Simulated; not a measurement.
# Ga3Mg3La3, r2SCAN: a self-consistent calculation at fixed positions

Program: an electronic-structure code (development build), plane waves with its own PAW datasets. The cell matches entry 7222781 of the Crystallography Open Database, at 0.988 times its volume per atom.

## Input

Lengths are in Å, energies in eV and positions fractional. Keys for the starting density, mixing and convergence are left out.

```yaml
crystal:
  lattice:
    - [7.57107, 0.0, 0.0]
    - [-3.785535, 6.556744, 0.0]
    - [0.0, 0.0, 4.577301]
  atoms:
    - { symbol: Ga, position: [0.3333, 0.6667, 0.5] }
    - { symbol: Ga, position: [0.6667, 0.3333, 0.5] }
    - { symbol: Ga, position: [0.0, 0.0, 0.0] }
    - { symbol: Mg, position: [0.2415, 0.0, 0.5] }
    - { symbol: Mg, position: [0.7585, 0.7585, 0.5] }
    - { symbol: Mg, position: [0.0, 0.2415, 0.5] }
    - { symbol: La, position: [0.57829, 0.0, 0.0] }
    - { symbol: La, position: [0.42171, 0.42171, 0.0] }
    - { symbol: La, position: [0.0, 0.57829, 0.0] }
kpoints:
  mp_grid: { grid: [3, 3, 4], shift: [0.0, 0.0, 0.0] }
magnetization:
  spin_polarized: false
scf:
  occupations: { method: gaussian, width: 0.2939 }
  lower_state_search: "off"
hamiltonian:
  pseudopotentials: { kind: paw }
  xc: r2scan
basis:
  ecutwfc: 500
```

## Result

- Free energy: -35948.9774 eV per cell, -3994.3308 eV per atom (its zero depends on the PAW datasets)
- Energy extrapolated to zero smearing: -35948.9000 eV per cell
- Valence electrons: 102
- k-points at the start of the run: 12
- Spin: not polarised

Electrons near each atom are the smooth valence density's integral over a sphere (radii in Å: Ga 1.40, Mg 1.40, La 1.40). The spheres may overlap, only waves up to 11 Å⁻¹ are summed, and the values aren't ionic charges.

| Atom | Electrons |
|---|---|
| Ga 1 | 12.12 |
| Ga 2 | 12.12 |
| Ga 3 | 12.09 |
| Mg 4 | 8.93 |
| Mg 5 | 8.93 |
| Mg 6 | 8.93 |
| La 7 | 8.21 |
| La 8 | 8.21 |
| La 9 | 8.21 |

Long-wave Fourier components of the smooth valence density, as its integral over the cell times exp(-iG·r), in electrons:

| h k l | d, Å | Re | Im |
|---|---|---|---|
| 1 0 0 | 6.557 | 3.42 | 0.00 |
| 0 1 0 | 6.557 | 3.42 | 0.00 |
| 1 -1 0 | 6.557 | 3.41 | 0.00 |
| 0 0 1 | 4.577 | -15.7 | 0.00 |
| 1 1 0 | 3.785 | 17.3 | -4.89 |
| 2 -1 0 | 3.785 | 17.3 | 4.89 |
| 1 -2 0 | 3.785 | 17.3 | -4.89 |
| 1 0 1 | 3.753 | 7.65 | 0.00 |
| 1 0 -1 | 3.753 | 7.65 | 0.00 |
| 0 1 1 | 3.753 | 7.65 | 0.00 |
| 0 1 -1 | 3.753 | 7.65 | 0.00 |
| 1 -1 1 | 3.753 | 7.66 | 0.00 |
| 1 -1 -1 | 3.753 | 7.66 | 0.00 |
| 2 0 0 | 3.278 | 2.19 | 0.00 |

This state isn't known to be the ground state.
